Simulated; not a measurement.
# Ca2Ga8B2, PBE: a self-consistent calculation at fixed positions

Program: an electronic-structure code (development build), plane waves with its own PAW datasets. The cell is a known structure type with other elements put in, then strained and with its atoms displaced. It was generated, and needn't be a real material.

## Input

Lengths are in Å, energies in eV and positions fractional. Keys for the starting density, mixing and convergence are left out.

```yaml
crystal:
  lattice:
    - [2.79934, 4.813587, 0.019198]
    - [-2.773131, 4.798454, 0.012711]
    - [0.008763, 0.024888, 7.502103]
  atoms:
    - { symbol: Ca, position: [0.986583, 0.000469, 0.512332] }
    - { symbol: Ga, position: [0.519506, 0.492522, 0.209013] }
    - { symbol: Ga, position: [0.49788, 0.992841, 0.215629] }
    - { symbol: Ga, position: [0.019705, 0.487295, 0.213861] }
    - { symbol: Ga, position: [0.002942, 0.509151, 0.795675] }
    - { symbol: Ga, position: [0.495878, 0.007542, 0.801748] }
    - { symbol: Ga, position: [0.499372, 0.508563, 0.803196] }
    - { symbol: Ga, position: [0.328704, 0.348577, 0.502221] }
    - { symbol: Ga, position: [0.655287, 0.686247, 0.482378] }
    - { symbol: Ca, position: [0.004216, 0.971224, 0.988468] }
    - { symbol: B, position: [0.330856, 0.333594, 0.992871] }
    - { symbol: B, position: [0.647086, 0.670555, 0.999997] }
kpoints:
  mp_grid: { grid: [4, 4, 3], shift: [0.0, 0.0, 0.0] }
magnetization:
  spin_polarized: false
scf:
  occupations: { method: fermi_dirac }
  lower_state_search: "off"
hamiltonian:
  pseudopotentials: { kind: paw }
  xc: pbe
basis:
  ecutwfc: 420
```

## Result

- Free energy: -34208.7536 eV per cell, -2850.7295 eV per atom (its zero depends on the PAW datasets)
- Energy extrapolated to zero smearing: -34208.6849 eV per cell
- Valence electrons: 130
- k-points at the start of the run: 26
- Spin: not polarised

Electrons near each atom are the smooth valence density's integral over a sphere (radii in Å: Ca 1.40, Ga 1.40, B 1.15). The spheres may overlap, only waves up to 11 Å⁻¹ are summed, and the values aren't ionic charges.

| Atom | Electrons |
|---|---|
| Ca 1 | 8.43 |
| Ga 2 | 12.25 |
| Ga 3 | 12.22 |
| Ga 4 | 12.18 |
| Ga 5 | 12.22 |
| Ga 6 | 12.27 |
| Ga 7 | 12.31 |
| Ga 8 | 12.06 |
| Ga 9 | 12.08 |
| Ca 10 | 8.57 |
| B 11 | 2.87 |
| B 12 | 2.87 |

Long-wave Fourier components of the smooth valence density, as its integral over the cell times exp(-iG·r), in electrons:

| h k l | d, Å | Re | Im |
|---|---|---|---|
| 0 0 1 | 7.502 | 0.92 | -0.52 |
| 1 0 0 | 4.832 | -20.9 | -0.99 |
| 0 1 0 | 4.809 | -19.9 | 2.38 |
| 1 1 0 | 4.806 | -20.0 | 1.88 |
| 1 0 1 | 4.072 | 3.77 | 1.47 |
| 1 1 1 | 4.059 | 0.90 | 1.44 |
| 1 0 -1 | 4.053 | 0.85 | -2.44 |
| 0 1 1 | 4.051 | 1.97 | 1.66 |
| 0 1 -1 | 4.046 | 2.58 | -1.18 |
| 1 1 -1 | 4.035 | 6.29 | -2.16 |
| 0 0 2 | 3.751 | -14.9 | 6.33 |
| 1 0 2 | 2.971 | 13.4 | -2.96 |
| 1 1 2 | 2.966 | 18.1 | -0.31 |
| 0 1 2 | 2.960 | 13.2 | 0.77 |

This state isn't known to be the ground state.
